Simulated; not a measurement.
# Ge2Fe2Dy, a composed functional: a self-consistent calculation at fixed positions

Program: an electronic-structure code (development build), plane waves with its own PAW datasets. The cell is strained, with displaced atoms. It was generated, and needn't be a real material.

## Input

Lengths are in Å, energies in eV and positions fractional. Keys for the starting density, mixing and convergence are left out.

```yaml
crystal:
  lattice:
    - [-0.004803, 3.923667, -0.017756]
    - [4.056298, -0.004803, 0.049522]
    - [1.960362, 1.982875, -5.205801]
  atoms:
    - { symbol: Ge, position: [0.374583, 0.382903, 0.257603] }
    - { symbol: Ge, position: [0.611991, 0.59528, 0.77592] }
    - { symbol: Fe, position: [0.734092, 0.231832, 0.50701] }
    - { symbol: Fe, position: [0.235886, 0.71963, 0.501738] }
    - { symbol: Dy, position: [0.98209, 0.980591, 0.004141] }
kpoints:
  mp_grid: { grid: [5, 5, 4], shift: [0.0, 0.5, 0.5] }
magnetization:
  spin_polarized: false
scf:
  occupations: { method: methfessel_paxton, width: 0.1842 }
hamiltonian:
  pseudopotentials: { kind: paw }
  xc: { exchange: r2scan, correlation: pbe }
basis:
  ecutwfc: 500
```

## Result

- Free energy: -28187.4931 eV per cell, -5637.4986 eV per atom (its zero depends on the PAW datasets)
- Energy extrapolated to zero smearing: -28187.4798 eV per cell
- Valence electrons: 80
- k-points at the start of the run: 50
- Spin: not polarised

Electrons near each atom are the smooth valence density's integral over a sphere (radii in Å: Ge 1.40, Fe 1.40, Dy 1.40). The spheres may overlap, only waves up to 11 Å⁻¹ are summed, and the values aren't ionic charges.

| Atom | Electrons |
|---|---|
| Ge 1 | 13.49 |
| Ge 2 | 13.35 |
| Fe 3 | 15.81 |
| Fe 4 | 15.87 |
| Dy 5 | 17.78 |

Long-wave Fourier components of the smooth valence density, as its integral over the cell times exp(-iG·r), in electrons:

| h k l | d, Å | Re | Im |
|---|---|---|---|
| 0 0 1 | 5.220 | -10.5 | 0.20 |
| 0 1 0 | 3.812 | -3.65 | 0.45 |
| 0 1 1 | 3.749 | 1.42 | 2.09 |
| 1 0 1 | 3.684 | -1.48 | 2.21 |
| 1 0 0 | 3.662 | -1.72 | 0.93 |
| 1 -1 0 | 2.823 | 8.63 | 0.69 |
| 1 1 1 | 2.817 | 8.82 | -2.24 |
| 0 1 -1 | 2.674 | 22.1 | 3.59 |
| 1 0 2 | 2.615 | 23.3 | -1.25 |
| 0 0 2 | 2.610 | 14.7 | 2.01 |
| 0 1 2 | 2.609 | 22.2 | -1.16 |
| 1 0 -1 | 2.592 | 22.7 | 3.27 |
| 1 -1 1 | 2.508 | 33.5 | -2.44 |
| 1 1 0 | 2.490 | 32.9 | 7.78 |

This state isn't known to be the ground state.
